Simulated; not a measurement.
# RbLi, r2SCAN: a self-consistent calculation at fixed positions

Program: an electronic-structure code (development build), plane waves with its own PAW datasets. The cell is a known structure type with other elements put in, at an estimated volume. It was generated, and needn't be a real material.

## Input

Lengths are in Å, energies in eV and positions fractional. Keys for the starting density, mixing and convergence are left out.

```yaml
crystal:
  lattice:
    - [0.0, 2.877899, 2.877899]
    - [2.877899, 0.0, 2.877899]
    - [2.877899, 2.877899, 0.0]
  atoms:
    - { symbol: Rb, position: [0.0, 0.0, 0.0] }
    - { symbol: Li, position: [0.5, 0.5, 0.5] }
kpoints:
  mp_grid: { grid: [5, 5, 5], shift: [0.0, 0.0, 0.0] }
magnetization:
  spin_polarized: false
scf:
  occupations: { method: fermi_dirac }
  lower_state_search: "off"
hamiltonian:
  pseudopotentials: { kind: paw }
  xc: r2scan
basis:
  ecutwfc: 500
```

## Result

- Free energy: -3480.4005 eV per cell, -1740.2003 eV per atom (its zero depends on the PAW datasets)
- Energy extrapolated to zero smearing: -3480.3926 eV per cell
- Valence electrons: 12
- k-points at the start of the run: 10
- Spin: not polarised

Electrons near each atom are the smooth valence density's integral over a sphere (radii in Å: Rb 1.40, Li 1.40). The spheres may overlap, only waves up to 11 Å⁻¹ are summed, and the values aren't ionic charges.

| Atom | Electrons |
|---|---|
| Rb 1 | 7.58 |
| Li 2 | 2.63 |

Long-wave Fourier components of the smooth valence density, as its integral over the cell times exp(-iG·r), in electrons:

| h k l | d, Å | Re | Im |
|---|---|---|---|
| 0 0 1 | 3.323 | 2.75 | 0.00 |
| 0 1 0 | 3.323 | 2.75 | 0.00 |
| 1 0 0 | 3.323 | 2.75 | 0.00 |
| 1 1 1 | 3.323 | 2.75 | 0.00 |
| 0 1 1 | 2.878 | 5.58 | 0.00 |
| 1 0 1 | 2.878 | 5.58 | 0.00 |
| 1 1 0 | 2.878 | 5.58 | 0.00 |
| 0 1 -1 | 2.035 | 3.45 | 0.00 |
| 1 0 -1 | 2.035 | 3.45 | 0.00 |
| 1 1 2 | 2.035 | 3.45 | 0.00 |
| 1 2 1 | 2.035 | 3.45 | 0.00 |
| 1 -1 0 | 2.035 | 3.45 | 0.00 |
| 2 1 1 | 2.035 | 3.45 | 0.00 |
| 0 1 2 | 1.735 | -0.28 | 0.00 |

This state isn't known to be the ground state.
